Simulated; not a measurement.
# Co2Sb2, PBE +U: a self-consistent calculation at fixed positions

Program: an electronic-structure code (development build), plane waves with its own PAW datasets. The cell is a known structure type with other elements put in, at an estimated volume. It was generated, and needn't be a real material.

## Input

Lengths are in Å, energies in eV and positions fractional. Keys for the starting density, mixing and convergence are left out.

```yaml
crystal:
  lattice:
    - [5.42283472, 2.71141736, 2.71141736]
    - [2.71141736, 5.42283472, 2.71141736]
    - [2.71141736, 2.71141736, 5.42283472]
  atoms:
    - { symbol: Co, position: [0.0, 0.0, 0.0], spin: 4.0 }
    - { symbol: Co, position: [0.5, 0.5, 0.5], spin: 4.0 }
    - { symbol: Sb, position: [0.25, 0.25, 0.25] }
    - { symbol: Sb, position: [0.75, 0.75, 0.75] }
kpoints:
  mp_grid: { grid: [6, 6, 6], shift: [0.0, 0.0, 0.0] }
magnetization:
  spin_polarized: true
scf:
  occupations: { method: fermi_dirac }
hamiltonian:
  pseudopotentials: { kind: paw }
  xc: pbe
  hubbard:
    projectors: all-electron-ortho-atomic
    sites: [{ species: Co, l: d, u_eff: 2.17 }]
basis:
  ecutwfc: 420
```

## Result

- Free energy: -23217.4023 eV per cell, -5804.3506 eV per atom (its zero depends on the PAW datasets)
- Energy extrapolated to zero smearing: -23217.3583 eV per cell
- Valence electrons: 64
- k-points at the start of the run: 112 (the crystal's symmetry wasn't imposed)
- Spin: collinear
- Total spin moment of the cell: about 3.1 μB

Electrons near each atom are the smooth valence density's integral over a sphere (radii in Å: Co 1.39, Sb 1.40). The spheres may overlap, only waves up to 11 Å⁻¹ are summed, and the values aren't ionic charges. The spin moments are the program's own, from other spheres that don't overlap.

| Atom | Electrons | Spin moment, μB |
|---|---|---|
| Co 1 | 16.44 | 1.66 |
| Co 2 | 16.44 | 1.66 |
| Sb 3 | 13.19 | -0.07 |
| Sb 4 | 13.19 | -0.07 |

Long-wave Fourier components of the smooth valence density, as the integral over the cell of the density times exp(-iG·r), in electrons:

| h k l | d, Å | Re | Im |
|---|---|---|---|
| 0 1 1 | 3.131 | 7.36 | 0.00 |
| 1 0 1 | 3.131 | 7.37 | 0.00 |
| 1 1 0 | 3.131 | 7.37 | 0.00 |
| 2 2 2 | 3.131 | 7.37 | 0.00 |
| 1 1 2 | 2.711 | 40.0 | 0.00 |
| 1 2 1 | 2.711 | 40.0 | 0.00 |
| 2 1 1 | 2.711 | 39.8 | 0.00 |
| 3 2 3 | 1.917 | 29.6 | 0.00 |
| 3 3 2 | 1.917 | 29.6 | 0.00 |
| 0 1 -1 | 1.917 | 29.6 | 0.00 |
| 1 0 -1 | 1.917 | 29.6 | 0.00 |
| 1 -1 0 | 1.917 | 29.6 | 0.00 |
| 2 3 3 | 1.917 | 29.6 | 0.00 |
| 3 2 1 | 1.635 | 6.67 | 0.00 |

This state isn't known to be the ground state.
